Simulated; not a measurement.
# Ir3B4Y2, a composed functional: a self-consistent calculation at fixed positions

Program: an electronic-structure code (development build), plane waves with its own PAW datasets. The cell is a crystal's, with a point defect. It was generated, and needn't be a real material.

## Input

Lengths are in Å, energies in eV and positions fractional. Keys for the starting density, mixing and convergence are left out.

```yaml
crystal:
  lattice:
    - [0.15366, 4.692852, 2.947247]
    - [-0.169349, -4.653472, 2.883929]
    - [5.416337, 0.169498, -2.930362]
  atoms:
    - { symbol: Ir, position: [0.021175, 0.75938, 0.519187] }
    - { symbol: Ir, position: [0.315372, 0.564239, 0.030952] }
    - { symbol: Ir, position: [0.080755, 0.263199, 0.503006] }
    - { symbol: B, position: [0.686632, 0.84037, 0.262914] }
    - { symbol: B, position: [0.005903, 0.427697, 0.247911] }
    - { symbol: B, position: [0.275686, 0.189395, 0.764042] }
    - { symbol: B, position: [0.941947, 0.55507, 0.723866] }
    - { symbol: "Y", position: [0.327841, 0.099978, 0.251058] }
    - { symbol: "Y", position: [0.601721, 0.80353, 0.716607] }
kpoints:
  mp_grid: { grid: [4, 4, 4], shift: [0.0, 0.5, 0.5] }
magnetization:
  spin_polarized: false
scf:
  occupations: { method: fermi_dirac }
  lower_state_search: "off"
hamiltonian:
  pseudopotentials: { kind: paw }
  xc: { exchange: { pbe: 0.83, rpbe: 0.17 }, correlation: pbesol }
basis:
  ecutwfc: 420
```

## Result

- Free energy: -44199.7423 eV per cell, -4911.0825 eV per atom (its zero depends on the PAW datasets)
- Energy extrapolated to zero smearing: -44199.6743 eV per cell
- Valence electrons: 85
- k-points at the start of the run: 32
- Spin: not polarised

Electrons near each atom are the smooth valence density's integral over a sphere (radii in Å: Ir 1.40, B 1.15, Y 1.40). The spheres may overlap, only waves up to 11 Å⁻¹ are summed, and the values aren't ionic charges.

| Atom | Electrons |
|---|---|
| Ir 1 | 16.64 |
| Ir 2 | 16.41 |
| Ir 3 | 16.67 |
| B 4 | 3.25 |
| B 5 | 2.86 |
| B 6 | 3.24 |
| B 7 | 2.91 |
| Y 8 | 9.02 |
| Y 9 | 8.89 |

Long-wave Fourier components of the smooth valence density, as its integral over the cell times exp(-iG·r), in electrons:

| h k l | d, Å | Re | Im |
|---|---|---|---|
| 0 0 1 | 5.399 | -16.5 | -1.05 |
| 1 -1 0 | 4.664 | 7.61 | 12.3 |
| 1 0 0 | 4.574 | 12.8 | -22.2 |
| 0 1 -1 | 4.545 | -2.38 | 5.00 |
| 1 0 -1 | 4.465 | -18.9 | -5.80 |
| 0 1 0 | 4.404 | -6.03 | 7.52 |
| 1 -1 1 | 3.658 | -8.49 | 12.9 |
| 1 -1 -1 | 3.414 | 0.14 | 9.11 |
| 0 1 -2 | 2.963 | -19.0 | -1.25 |
| 1 0 1 | 2.961 | -28.5 | -2.82 |
| 1 1 -1 | 2.915 | 10.8 | 6.26 |
| 1 0 -2 | 2.873 | 20.5 | -12.5 |
| 0 1 1 | 2.847 | -15.1 | 1.63 |
| 2 -1 0 | 2.712 | 2.05 | -9.40 |

This state isn't known to be the ground state.
